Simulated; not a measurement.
# ZrCl2, r2SCAN: a self-consistent calculation at fixed positions

Program: an electronic-structure code (development build), plane waves with its own PAW datasets. The system is an isolated atom, molecule or cluster in a periodic box.

## Input

Lengths are in Å, energies in eV and positions fractional. Keys for the starting density, mixing and convergence are left out.

```yaml
crystal:
  lattice:
    - [10.504666, 0.0, 0.0]
    - [0.0, 13.452583, 0.0]
    - [0.0, 0.0, 10.00236]
  atoms:
    - { symbol: Zr, position: [0.571493783, 0.506050293, 0.566181007], spin: 1.0 }
    - { symbol: Cl, position: [0.454080323, 0.666341348, 0.433818993], spin: 0.0 }
    - { symbol: Cl, position: [0.428506217, 0.333658652, 0.525553979], spin: 0.0 }
kpoints:
  mp_grid: { grid: [1, 1, 1], shift: [0.0, 0.0, 0.0] }
magnetization:
  spin_polarized: true
scf:
  occupations: { method: fermi_dirac }
hamiltonian:
  pseudopotentials: { kind: paw }
  xc: r2scan
basis:
  ecutwfc: 500
total_charge: -1
```

## Result

- Free energy: -6365.2490 eV per cell, -2121.7497 eV per atom (its zero depends on the PAW datasets)
- Energy extrapolated to zero smearing: -6365.2452 eV per cell
- Valence electrons: 27
- k-points at the start of the run: 1
- Spin: collinear
- Total spin moment of the cell: about 3.0 μB

Electrons near each atom are the smooth valence density's integral over a sphere (radii in Å: Zr 1.40, Cl 1.28). The spheres may overlap, only waves up to 11 Å⁻¹ are summed, and the values aren't ionic charges. The spin moments are the program's own, from other spheres that don't overlap.

| Atom | Electrons | Spin moment, μB |
|---|---|---|
| Zr 1 | 9.80 | 1.41 |
| Cl 2 | 6.17 | 0.00 |
| Cl 3 | 6.17 | -0.01 |

Long-wave Fourier components of the smooth valence density, as its integral over the cell times exp(-iG·r), in electrons:

| h k l | d, Å | Re | Im |
|---|---|---|---|
| 0 1 0 | 13.453 | -18.6 | 0.44 |
| 1 0 0 | 10.505 | -22.9 | -0.15 |
| 0 0 1 | 10.002 | -23.2 | 2.79 |
| 1 1 0 | 8.280 | 14.7 | -2.96 |
| 1 -1 0 | 8.280 | 16.8 | -1.55 |
| 0 1 1 | 8.027 | 19.0 | -3.42 |
| 0 1 -1 | 8.027 | 12.8 | 3.56 |
| 1 0 1 | 7.244 | 17.7 | -1.66 |
| 1 0 -1 | 7.244 | 22.0 | 2.53 |
| 0 2 0 | 6.726 | 3.63 | -0.75 |
| 1 1 1 | 6.378 | -13.3 | 3.67 |
| 1 1 -1 | 6.378 | -11.7 | 0.29 |
| 1 -1 1 | 6.378 | -9.82 | 5.37 |
| 1 -1 -1 | 6.378 | -19.3 | -2.39 |

This state isn't known to be the ground state.
